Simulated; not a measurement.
# Al3Y3Sn2Ni, r2SCAN: a self-consistent calculation at fixed positions

Program: an electronic-structure code (development build), plane waves with its own PAW datasets. The cell is a known structure type with other elements put in, then strained and with its atoms displaced. It was generated, and needn't be a real material.

## Input

Lengths are in Å, energies in eV and positions fractional. Keys for the starting density, mixing and convergence are left out.

```yaml
crystal:
  lattice:
    - [3.497025, 6.052686, -0.004973]
    - [-3.495396, 6.051746, 0.001905]
    - [-0.004115, -0.001059, 4.182369]
  atoms:
    - { symbol: Al, position: [0.228605, 0.757928, 0.492268] }
    - { symbol: Al, position: [0.784909, 0.981832, 0.51009] }
    - { symbol: Al, position: [0.001538, 0.216441, 0.516323] }
    - { symbol: "Y", position: [0.598779, 0.391112, 0.990788] }
    - { symbol: "Y", position: [0.400947, 0.994972, 0.00459] }
    - { symbol: "Y", position: [0.000407, 0.591535, 0.022129] }
    - { symbol: Sn, position: [0.330468, 0.309644, 0.509766] }
    - { symbol: Sn, position: [0.666227, 0.679401, 0.487151] }
    - { symbol: Ni, position: [0.012574, 0.00881, 0.0055] }
kpoints:
  mp_grid: { grid: [3, 3, 4], shift: [0.0, 0.0, 0.5] }
magnetization:
  spin_polarized: false
scf:
  occupations: { method: methfessel_paxton, width: 0.2091 }
  lower_state_search: "off"
hamiltonian:
  pseudopotentials: { kind: paw }
  xc: r2scan
basis:
  ecutwfc: 500
```

## Result

- Free energy: -31128.2534 eV per cell, -3458.6948 eV per atom (its zero depends on the PAW datasets)
- Energy extrapolated to zero smearing: -31128.2532 eV per cell
- Valence electrons: 88
- k-points at the start of the run: 18
- Spin: not polarised

Electrons near each atom are the smooth valence density's integral over a sphere (radii in Å: Al 1.40, Y 1.40, Sn 1.40, Ni 1.38). The spheres may overlap, only waves up to 11 Å⁻¹ are summed, and the values aren't ionic charges.

| Atom | Electrons |
|---|---|
| Al 1 | 2.15 |
| Al 2 | 2.20 |
| Al 3 | 2.24 |
| Y 4 | 8.95 |
| Y 5 | 9.09 |
| Y 6 | 8.99 |
| Sn 7 | 12.69 |
| Sn 8 | 12.67 |
| Ni 9 | 17.80 |

Long-wave Fourier components of the smooth valence density, as its integral over the cell times exp(-iG·r), in electrons:

| h k l | d, Å | Re | Im |
|---|---|---|---|
| 1 0 0 | 6.056 | 2.09 | -1.55 |
| 0 1 0 | 6.054 | 4.32 | -1.47 |
| 1 1 0 | 6.052 | -0.82 | -2.68 |
| 0 0 1 | 4.182 | 12.5 | -1.38 |
| 1 -1 0 | 3.496 | 24.0 | -12.1 |
| 2 1 0 | 3.495 | 23.6 | 9.08 |
| 1 2 0 | 3.494 | 24.7 | -13.8 |
| 1 0 -1 | 3.445 | 17.8 | 0.24 |
| 0 1 1 | 3.443 | 19.1 | -1.10 |
| 1 1 -1 | 3.442 | 21.2 | -2.36 |
| 1 1 1 | 3.440 | 19.7 | -0.85 |
| 0 1 -1 | 3.439 | 15.1 | -0.99 |
| 1 0 1 | 3.438 | 19.2 | -2.37 |
| 2 0 0 | 3.028 | 13.2 | -2.25 |

This state isn't known to be the ground state.
